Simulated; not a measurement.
# Cr2S4Tl, PBE: a self-consistent calculation at fixed positions

Program: an electronic-structure code (development build), plane waves with its own PAW datasets. The cell is a crystal's, with a point defect. It was generated, and needn't be a real material.

## Input

Lengths are in Å, energies in eV and positions fractional. Keys for the starting density, mixing and convergence are left out.

```yaml
crystal:
  lattice:
    - [5.482066, 3.132808, 0.070026]
    - [-1.889873, 3.241092, -0.13281]
    - [2.025878, 0.858698, 7.104156]
  atoms:
    - { symbol: Cr, position: [0.000221, 0.017628, 0.993794] }
    - { symbol: Cr, position: [0.486364, 0.537362, 0.004349] }
    - { symbol: S, position: [0.295996, 0.963212, 0.178536] }
    - { symbol: S, position: [0.793045, 0.517029, 0.170393] }
    - { symbol: S, position: [0.207472, 0.498658, 0.829129] }
    - { symbol: S, position: [0.748955, 0.98116, 0.826506] }
    - { symbol: Tl, position: [0.348499, 0.550619, 0.458014] }
kpoints:
  mp_grid: { grid: [3, 5, 3], shift: [0.0, 0.5, 0.5] }
magnetization:
  spin_polarized: false
scf:
  occupations: { method: gaussian, width: 0.0208 }
  lower_state_search: "off"
hamiltonian:
  pseudopotentials: { kind: paw }
  xc: pbe
total_charge: 1
basis:
  ecutwfc: 420
```

## Result

- Free energy: -21814.6270 eV per cell, -3116.3753 eV per atom (its zero depends on the PAW datasets)
- Energy extrapolated to zero smearing: -21814.6253 eV per cell
- Valence electrons: 64
- k-points at the start of the run: 23
- Spin: not polarised

Electrons near each atom are the smooth valence density's integral over a sphere (radii in Å: Cr 1.40, S 1.32, Tl 1.40). The spheres may overlap, only waves up to 11 Å⁻¹ are summed, and the values aren't ionic charges.

| Atom | Electrons |
|---|---|
| Cr 1 | 13.31 |
| Cr 2 | 13.26 |
| S 3 | 5.33 |
| S 4 | 5.17 |
| S 5 | 5.27 |
| S 6 | 5.14 |
| Tl 7 | 11.15 |

Long-wave Fourier components of the smooth valence density, as its integral over the cell times exp(-iG·r), in electrons:

| h k l | d, Å | Re | Im |
|---|---|---|---|
| 0 0 1 | 7.066 | 24.1 | -2.86 |
| 1 0 0 | 6.014 | -4.99 | -9.52 |
| 1 0 1 | 5.476 | 3.93 | 10.8 |
| 1 0 -1 | 4.016 | 7.50 | 3.12 |
| 0 1 0 | 3.744 | -7.88 | 5.53 |
| 1 0 2 | 3.556 | -0.90 | -6.60 |
| 0 0 2 | 3.533 | 19.8 | 4.38 |
| 0 1 -1 | 3.412 | 5.74 | -3.02 |
| 0 1 1 | 3.214 | 8.09 | 2.05 |
| 1 1 0 | 3.198 | 22.8 | 1.89 |
| 1 -1 0 | 3.160 | 18.5 | 11.4 |
| 1 -1 1 | 3.156 | 7.88 | -1.45 |
| 2 0 1 | 3.132 | 22.4 | -3.96 |
| 1 1 1 | 3.030 | 4.12 | -7.67 |

This state isn't known to be the ground state.
